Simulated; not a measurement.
# O6TaYBa2, LDA: a self-consistent calculation at fixed positions

Program: an electronic-structure code (development build), plane waves with its own PAW datasets. The cell is a slab in vacuum. It was generated, and needn't be a real material.

## Input

Lengths are in Å, energies in eV and positions fractional. Keys for the starting density, mixing and convergence are left out.

```yaml
crystal:
  lattice:
    - [5.950941, 0.0, 0.0]
    - [2.981628, -5.214638, 0.0]
    - [0.0, 0.0, 20.67329851]
  atoms:
    - { symbol: O, position: [0.170408, 0.092583, 0.46718297] }
    - { symbol: O, position: [0.974692, 0.434392, 0.57663328] }
    - { symbol: O, position: [0.444668, 0.469445, 0.58884162] }
    - { symbol: O, position: [0.632849, 0.139222, 0.4754902] }
    - { symbol: Ta, position: [0.295602, 0.276151, 0.52542507] }
    - { symbol: O, position: [0.149539, 0.598963, 0.47359785] }
    - { symbol: O, position: [0.447447, 0.976239, 0.58102173] }
    - { symbol: "Y", position: [0.950183, 0.956957, 0.41115838] }
    - { symbol: Ba, position: [0.63323, 0.609838, 0.46825158] }
    - { symbol: Ba, position: [0.97436, 0.959577, 0.58505853] }
kpoints:
  mp_grid: { grid: [4, 4, 1], shift: [0.0, 0.5, 0.0] }
magnetization:
  spin_polarized: false
scf:
  occupations: { method: methfessel_paxton, width: 0.0537 }
  lower_state_search: "off"
hamiltonian:
  pseudopotentials: { kind: paw }
  xc: lda
efield:
  axis: 3
  dipole_correction: true
  amplitude: 0.034
basis:
  ecutwfc: 420
```

## Result

- Free energy: -28326.8047 eV per cell, -2832.6805 eV per atom (its zero depends on the PAW datasets)
- Energy extrapolated to zero smearing: -28326.8047 eV per cell
- Valence electrons: 80
- k-points at the start of the run: 8
- Spin: not polarised

Electrons near each atom are the smooth valence density's integral over a sphere (radii in Å: O 0.95, Ta 1.40, Y 1.40, Ba 1.40). The spheres may overlap, only waves up to 11 Å⁻¹ are summed, and the values aren't ionic charges.

| Atom | Electrons |
|---|---|
| O 1 | 5.66 |
| O 2 | 5.56 |
| O 3 | 5.42 |
| O 4 | 5.68 |
| Ta 5 | 11.83 |
| O 6 | 5.65 |
| O 7 | 5.57 |
| Y 8 | 9.05 |
| Ba 9 | 7.33 |
| Ba 10 | 7.30 |

Long-wave Fourier components of the smooth valence density, as the integral over the cell of the density times exp(-iG·r), in electrons:

| h k l | d, Å | Re | Im |
|---|---|---|---|
| 0 0 1 | 20.673 | -72.9 | 5.23 |
| 0 0 2 | 10.337 | 54.2 | -8.48 |
| 0 0 3 | 6.891 | -30.6 | 8.19 |
| 0 1 0 | 5.215 | 5.86 | -8.31 |
| 1 1 0 | 5.171 | -0.60 | 7.48 |
| 0 0 4 | 5.168 | 8.90 | -4.10 |
| 1 0 0 | 5.166 | 3.96 | -9.18 |
| 0 1 1 | 5.056 | -1.55 | 4.82 |
| 0 1 -1 | 5.056 | -7.61 | 11.9 |
| 1 1 1 | 5.017 | 2.76 | -10.8 |
| 1 1 -1 | 5.017 | 0.97 | -2.71 |
| 1 0 1 | 5.012 | 0.62 | 5.32 |
| 1 0 -1 | 5.012 | -6.33 | 12.8 |
| 0 1 2 | 4.656 | -4.01 | -2.48 |

This state isn't known to be the ground state.
